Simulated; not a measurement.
# Pb2W2O8, PBE: a self-consistent calculation at fixed positions

Program: an electronic-structure code (development build), plane waves with its own PAW datasets. The cell matches entry 9009815 of the Crystallography Open Database, at 1.008 times its volume per atom.

## Input

Lengths are in Å, energies in eV and positions fractional. Keys for the starting density, mixing and convergence are left out.

```yaml
crystal:
  lattice:
    - [0.0, 5.470676, 0.0]
    - [5.470676, 0.0, 0.0]
    - [2.735338, 2.735338, -6.012675]
  atoms:
    - { symbol: Pb, position: [0.875, 0.625, 0.75] }
    - { symbol: Pb, position: [0.125, 0.375, 0.25] }
    - { symbol: W, position: [0.375, 0.125, 0.75] }
    - { symbol: W, position: [0.625, 0.875, 0.25] }
    - { symbol: O, position: [0.15252, 0.2735, 0.91504] }
    - { symbol: O, position: [0.7735, 0.93244, 0.41504] }
    - { symbol: O, position: [0.43244, 0.81146, 0.91504] }
    - { symbol: O, position: [0.31146, 0.65252, 0.41504] }
    - { symbol: O, position: [0.84748, 0.7265, 0.08496] }
    - { symbol: O, position: [0.2265, 0.06756, 0.58496] }
    - { symbol: O, position: [0.56756, 0.18854, 0.08496] }
    - { symbol: O, position: [0.68854, 0.34748, 0.58496] }
kpoints:
  mp_grid: { grid: [4, 4, 3], shift: [0.0, 0.0, 0.5] }
magnetization:
  spin_polarized: false
scf:
  occupations: { method: fermi_dirac }
  lower_state_search: "off"
hamiltonian:
  pseudopotentials: { kind: paw }
  xc: pbe
basis:
  ecutwfc: 420
```

## Result

- Free energy: -49125.3660 eV per cell, -4093.7805 eV per atom (its zero depends on the PAW datasets)
- Energy extrapolated to zero smearing: -49125.3660 eV per cell
- Valence electrons: 104
- k-points at the start of the run: 26
- Spin: not polarised

Electrons near each atom are the smooth valence density's integral over a sphere (radii in Å: Pb 1.40, W 1.40, O 0.95). The spheres may overlap, only waves up to 11 Å⁻¹ are summed, and the values aren't ionic charges.

| Atom | Electrons |
|---|---|
| Pb 1 | 11.75 |
| Pb 2 | 11.75 |
| W 3 | 14.08 |
| W 4 | 14.08 |
| O 5 | 5.76 |
| O 6 | 5.76 |
| O 7 | 5.76 |
| O 8 | 5.76 |
| O 9 | 5.76 |
| O 10 | 5.76 |
| O 11 | 5.76 |
| O 12 | 5.76 |

Long-wave Fourier components of the smooth valence density, as its integral over the cell times exp(-iG·r), in electrons:

| h k l | d, Å | Re | Im |
|---|---|---|---|
| 0 1 0 | 4.980 | 5.99 | 0.00 |
| 0 1 1 | 4.980 | 5.99 | 0.00 |
| 1 0 0 | 4.980 | -5.99 | 0.00 |
| 1 0 1 | 4.980 | 5.99 | 0.00 |
| 1 1 0 | 3.253 | -33.0 | 0.00 |
| 1 1 2 | 3.253 | 33.0 | 0.00 |
| 1 -1 1 | 3.253 | 33.0 | 0.00 |
| 1 -1 -1 | 3.253 | -33.0 | 0.00 |
| 0 1 2 | 3.233 | -6.66 | 0.00 |
| 0 1 -1 | 3.233 | -6.66 | 0.00 |
| 1 0 2 | 3.233 | 6.66 | 0.00 |
| 1 0 -1 | 3.233 | -6.66 | 0.00 |
| 0 0 2 | 3.006 | -12.0 | 0.00 |
| 0 2 1 | 2.735 | 6.96 | 0.00 |

This state isn't known to be the ground state.
